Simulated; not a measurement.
# Zr2Ga2Ni4, r2SCAN: a self-consistent calculation at fixed positions

Program: an electronic-structure code (development build), plane waves with its own PAW datasets. The cell is a slab in vacuum. It was generated, and needn't be a real material.

## Input

Lengths are in Å, energies in eV and positions fractional. Keys for the starting density, mixing and convergence are left out.

```yaml
crystal:
  lattice:
    - [4.375008, 0.0, 0.0]
    - [2.200721, -3.815819, 0.0]
    - [0.0, 0.0, 16.88913]
  atoms:
    - { symbol: Zr, position: [0.596304, 0.639802, 0.082647] }
    - { symbol: Zr, position: [0.964436, 0.946795, 0.287581] }
    - { symbol: Ga, position: [0.299804, 0.289524, 0.170342] }
    - { symbol: Ga, position: [0.63235, 0.618848, 0.400887] }
    - { symbol: Ni, position: [0.352311, 0.235312, 0.029828] }
    - { symbol: Ni, position: [0.598985, 0.624727, 0.232754] }
    - { symbol: Ni, position: [0.941289, 0.924358, 0.135133] }
    - { symbol: Ni, position: [0.290979, 0.268827, 0.354939] }
kpoints:
  mp_grid: { grid: [5, 5, 1], shift: [0.0, 0.0, 0.0] }
magnetization:
  spin_polarized: false
scf:
  occupations: { method: fermi_dirac }
  lower_state_search: "off"
hamiltonian:
  pseudopotentials: { kind: paw }
  xc: r2scan
basis:
  ecutwfc: 500
```

## Result

- Free energy: -39350.5599 eV per cell, -4918.8200 eV per atom (its zero depends on the PAW datasets)
- Energy extrapolated to zero smearing: -39350.4488 eV per cell
- Valence electrons: 122
- k-points at the start of the run: 13
- Spin: not polarised

Electrons near each atom are the smooth valence density's integral over a sphere (radii in Å: Zr 1.40, Ga 1.40, Ni 1.38). The spheres may overlap, only waves up to 11 Å⁻¹ are summed, and the values aren't ionic charges.

| Atom | Electrons |
|---|---|
| Zr 1 | 10.11 |
| Zr 2 | 9.99 |
| Ga 3 | 12.29 |
| Ga 4 | 11.79 |
| Ni 5 | 17.55 |
| Ni 6 | 17.73 |
| Ni 7 | 17.81 |
| Ni 8 | 17.52 |

Long-wave Fourier components of the smooth valence density, as the integral over the cell of the density times exp(-iG·r), in electrons:

| h k l | d, Å | Re | Im |
|---|---|---|---|
| 0 0 1 | 16.889 | 23.4 | -84.4 |
| 0 0 2 | 8.445 | -14.2 | -13.6 |
| 0 0 3 | 5.630 | 8.23 | -21.5 |
| 0 0 4 | 4.222 | -15.3 | -5.27 |
| 0 1 0 | 3.816 | -5.18 | -7.23 |
| 1 1 0 | 3.801 | -16.0 | 1.70 |
| 1 0 0 | 3.790 | -19.7 | -8.72 |
| 0 1 1 | 3.722 | 10.9 | -1.94 |
| 0 1 -1 | 3.722 | 7.67 | -9.52 |
| 1 1 1 | 3.708 | -3.53 | 18.4 |
| 1 1 -1 | 3.708 | -0.56 | 8.94 |
| 1 0 1 | 3.698 | -2.82 | 3.35 |
| 1 0 -1 | 3.698 | 0.10 | -14.8 |
| 0 1 2 | 3.477 | 8.06 | -23.7 |

This state isn't known to be the ground state. Spin polarisation was switched off, and a magnetic state may lie much lower.
